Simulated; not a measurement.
# CuTb, PBE: a self-consistent calculation at fixed positions

Program: an electronic-structure code (development build), plane waves with its own PAW datasets. The cell matches entry 1524957 of the Crystallography Open Database, at 0.966 times its volume per atom.

## Input

Lengths are in Å, energies in eV and positions fractional. Keys for the starting density, mixing and convergence are left out.

```yaml
crystal:
  lattice:
    - [3.41713431, 0.0, 0.0]
    - [0.0, 3.41713431, 0.0]
    - [0.0, 0.0, 3.4576615]
  atoms:
    - { symbol: Cu, position: [0.0, 0.0, 0.0], spin: 1.0 }
    - { symbol: Tb, position: [0.5, 0.5, 0.5], spin: -6.0 }
kpoints:
  mp_grid: { grid: [5, 5, 5], shift: [0.5, 0.5, 0.5] }
magnetization:
  spin_polarized: true
scf:
  occupations: { method: fermi_dirac }
hamiltonian:
  pseudopotentials: { kind: paw }
  xc: pbe
basis:
  ecutwfc: 420
```

## Result

- Free energy: -16569.3426 eV per cell, -8284.6713 eV per atom (its zero depends on the PAW datasets)
- Energy extrapolated to zero smearing: -16569.2393 eV per cell
- Valence electrons: 38
- k-points at the start of the run: 63 (the crystal's symmetry wasn't imposed)
- Spin: collinear
- Total spin moment of the cell: about -6.1 μB

Electrons near each atom are the smooth valence density's integral over a sphere (radii in Å: Cu 1.40, Tb 1.40). The spheres may overlap, only waves up to 11 Å⁻¹ are summed, and the values aren't ionic charges. The spin moments are the program's own, from other spheres that don't overlap.

| Atom | Electrons | Spin moment, μB |
|---|---|---|
| Cu 1 | 18.53 | -0.03 |
| Tb 2 | 16.77 | -5.89 |

Long-wave Fourier components of the smooth valence density, as the integral over the cell of the density times exp(-iG·r), in electrons:

| h k l | d, Å | Re | Im |
|---|---|---|---|
| 0 0 1 | 3.458 | 2.74 | 0.00 |
| 0 1 0 | 3.417 | 2.77 | 0.00 |
| 1 0 0 | 3.417 | 2.77 | 0.00 |
| 0 1 1 | 2.430 | 22.5 | 0.00 |
| 0 1 -1 | 2.430 | 22.5 | 0.00 |
| 1 0 1 | 2.430 | 22.5 | 0.00 |
| 1 0 -1 | 2.430 | 22.5 | 0.00 |
| 1 1 0 | 2.416 | 22.4 | 0.00 |
| 1 -1 0 | 2.416 | 22.4 | 0.00 |
| 1 1 1 | 1.981 | 3.59 | 0.00 |
| 1 1 -1 | 1.981 | 3.59 | 0.00 |
| 1 -1 1 | 1.981 | 3.59 | 0.00 |
| 1 -1 -1 | 1.981 | 3.59 | 0.00 |
| 0 0 2 | 1.729 | 16.1 | 0.00 |

This state isn't known to be the ground state. An open f shell has many self-consistent states, and a run often ends in a higher one.
